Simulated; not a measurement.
# Cl2H12Si2, PBE: a self-consistent calculation at fixed positions

Program: an electronic-structure code (development build), plane waves with its own PAW datasets. The cell is a known structure type with other elements put in, then strained and with its atoms displaced. It was generated, and needn't be a real material.

## Input

Lengths are in Å, energies in eV and positions fractional. Keys for the starting density, mixing and convergence are left out.

```yaml
crystal:
  lattice:
    - [6.275928, -0.034148, -0.117952]
    - [-0.030932, 5.660638, -0.026299]
    - [-0.10901, -0.026832, 5.712362]
  atoms:
    - { symbol: Cl, position: [0.0095, 0.247984, 0.337543] }
    - { symbol: Cl, position: [0.498599, 0.748181, 0.808049] }
    - { symbol: H, position: [0.023141, 0.432071, 0.336044] }
    - { symbol: H, position: [0.526215, 0.549466, 0.840045] }
    - { symbol: H, position: [0.150461, 0.184562, 0.404134] }
    - { symbol: H, position: [0.351817, 0.867233, 0.892002] }
    - { symbol: H, position: [0.854279, 0.173346, 0.407631] }
    - { symbol: H, position: [0.650731, 0.861028, 0.915024] }
    - { symbol: Si, position: [0.995391, 0.196092, 0.986416] }
    - { symbol: Si, position: [0.511921, 0.80753, 0.484675] }
    - { symbol: H, position: [0.992219, 0.951076, 0.947992] }
    - { symbol: H, position: [0.511151, 0.047182, 0.440698] }
    - { symbol: H, position: [0.173146, 0.269929, 0.876474] }
    - { symbol: H, position: [0.31799, 0.730002, 0.376306] }
    - { symbol: H, position: [0.809245, 0.296775, 0.89239] }
    - { symbol: H, position: [0.679412, 0.713259, 0.411262] }
kpoints:
  mp_grid: { grid: [3, 3, 3], shift: [0.5, 0.5, 0.5] }
magnetization:
  spin_polarized: false
scf:
  occupations: { method: fermi_dirac }
  lower_state_search: "off"
hamiltonian:
  pseudopotentials: { kind: paw }
  xc: pbe
basis:
  ecutwfc: 420
```

## Result

- Free energy: -3588.0953 eV per cell, -224.2560 eV per atom (its zero depends on the PAW datasets)
- Energy extrapolated to zero smearing: -3587.9692 eV per cell
- Valence electrons: 34
- k-points at the start of the run: 14
- Spin: not polarised

Electrons near each atom are the smooth valence density's integral over a sphere (radii in Å: Cl 1.28, H 0.66, Si 1.40). The spheres may overlap, only waves up to 11 Å⁻¹ are summed, and the values aren't ionic charges.

| Atom | Electrons |
|---|---|
| Cl 1 | 7.74 |
| Cl 2 | 7.46 |
| H 3 | 1.18 |
| H 4 | 0.98 |
| H 5 | 1.22 |
| H 6 | 0.89 |
| H 7 | 1.01 |
| H 8 | 0.86 |
| Si 9 | 4.55 |
| Si 10 | 4.94 |
| H 11 | 0.75 |
| H 12 | 0.77 |
| H 13 | 0.78 |
| H 14 | 0.76 |
| H 15 | 0.76 |
| H 16 | 0.85 |

Long-wave Fourier components of the smooth valence density, as its integral over the cell times exp(-iG·r), in electrons:

| h k l | d, Å | Re | Im |
|---|---|---|---|
| 1 0 0 | 6.272 | -0.09 | 0.05 |
| 0 0 1 | 5.709 | -0.89 | 0.57 |
| 0 1 0 | 5.660 | 3.32 | -0.39 |
| 1 0 -1 | 4.304 | 0.85 | 9.07 |
| 1 -1 0 | 4.226 | 0.29 | 16.2 |
| 1 1 0 | 4.179 | -0.45 | -16.0 |
| 1 0 1 | 4.144 | -0.07 | -8.57 |
| 0 1 -1 | 4.039 | 8.00 | 0.66 |
| 0 1 1 | 4.000 | -7.42 | 0.52 |
| 1 -1 -1 | 3.427 | 1.62 | -1.93 |
| 1 1 -1 | 3.425 | 1.59 | -0.56 |
| 1 -1 1 | 3.367 | 1.86 | -0.29 |
| 1 1 1 | 3.321 | 2.87 | 1.68 |
| 2 0 0 | 3.136 | 9.34 | -0.96 |

This state isn't known to be the ground state.
